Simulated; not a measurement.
# Cr2F6IMo, BLYP: a self-consistent calculation at fixed positions

Program: an electronic-structure code (development build), plane waves with its own PAW datasets. The cell is a known structure type with other elements put in, at an estimated volume. It was generated, and needn't be a real material.

## Input

Lengths are in Å, energies in eV and positions fractional. Keys for the starting density, mixing and convergence are left out.

```yaml
crystal:
  lattice:
    - [0.0, 4.262892, 4.262892]
    - [4.262892, 0.0, 4.262892]
    - [4.262892, 4.262892, 0.0]
  atoms:
    - { symbol: Cr, position: [0.25, 0.25, 0.25] }
    - { symbol: Cr, position: [0.75, 0.75, 0.75] }
    - { symbol: F, position: [0.765, 0.235, 0.235] }
    - { symbol: F, position: [0.235, 0.765, 0.235] }
    - { symbol: F, position: [0.235, 0.765, 0.765] }
    - { symbol: F, position: [0.765, 0.235, 0.765] }
    - { symbol: F, position: [0.235, 0.235, 0.765] }
    - { symbol: F, position: [0.765, 0.765, 0.235] }
    - { symbol: I, position: [0.5, 0.5, 0.5] }
    - { symbol: Mo, position: [0.0, 0.0, 0.0] }
kpoints:
  mp_grid: { grid: [4, 4, 4], shift: [0.0, 0.0, 0.0] }
magnetization:
  spin_polarized: false
scf:
  occupations: { method: fermi_dirac }
  lower_state_search: "off"
hamiltonian:
  pseudopotentials: { kind: paw }
  xc: blyp
basis:
  ecutwfc: 420
```

## Result

- Free energy: -24117.2163 eV per cell, -2411.7216 eV per atom (its zero depends on the PAW datasets)
- Energy extrapolated to zero smearing: -24116.6349 eV per cell
- Valence electrons: 101
- k-points at the start of the run: 8
- Spin: not polarised

Electrons near each atom are the smooth valence density's integral over a sphere (radii in Å: Cr 1.40, F 0.96, I 1.40, Mo 1.40). The spheres may overlap, only waves up to 11 Å⁻¹ are summed, and the values aren't ionic charges.

| Atom | Electrons |
|---|---|
| Cr 1 | 12.57 |
| Cr 2 | 12.57 |
| F 3 | 6.73 |
| F 4 | 6.73 |
| F 5 | 6.73 |
| F 6 | 6.73 |
| F 7 | 6.73 |
| F 8 | 6.73 |
| I 9 | 15.09 |
| Mo 10 | 13.03 |

Long-wave Fourier components of the smooth valence density, as its integral over the cell times exp(-iG·r), in electrons:

| h k l | d, Å | Re | Im |
|---|---|---|---|
| 0 0 1 | 4.922 | 0.77 | 0.00 |
| 0 1 0 | 4.922 | 0.77 | 0.00 |
| 1 0 0 | 4.922 | 0.77 | 0.00 |
| 1 1 1 | 4.922 | 0.77 | 0.00 |
| 0 1 1 | 4.263 | 13.1 | 0.00 |
| 1 0 1 | 4.263 | 13.1 | 0.00 |
| 1 1 0 | 4.263 | 13.1 | 0.00 |
| 0 1 -1 | 3.014 | 26.0 | 0.00 |
| 1 0 -1 | 3.014 | 26.0 | 0.00 |
| 1 1 2 | 3.014 | 26.0 | 0.00 |
| 1 2 1 | 3.014 | 26.0 | 0.00 |
| 1 -1 0 | 3.014 | 26.0 | 0.00 |
| 2 1 1 | 3.014 | 26.0 | 0.00 |
| 0 1 2 | 2.571 | -3.15 | 0.00 |

This state isn't known to be the ground state.
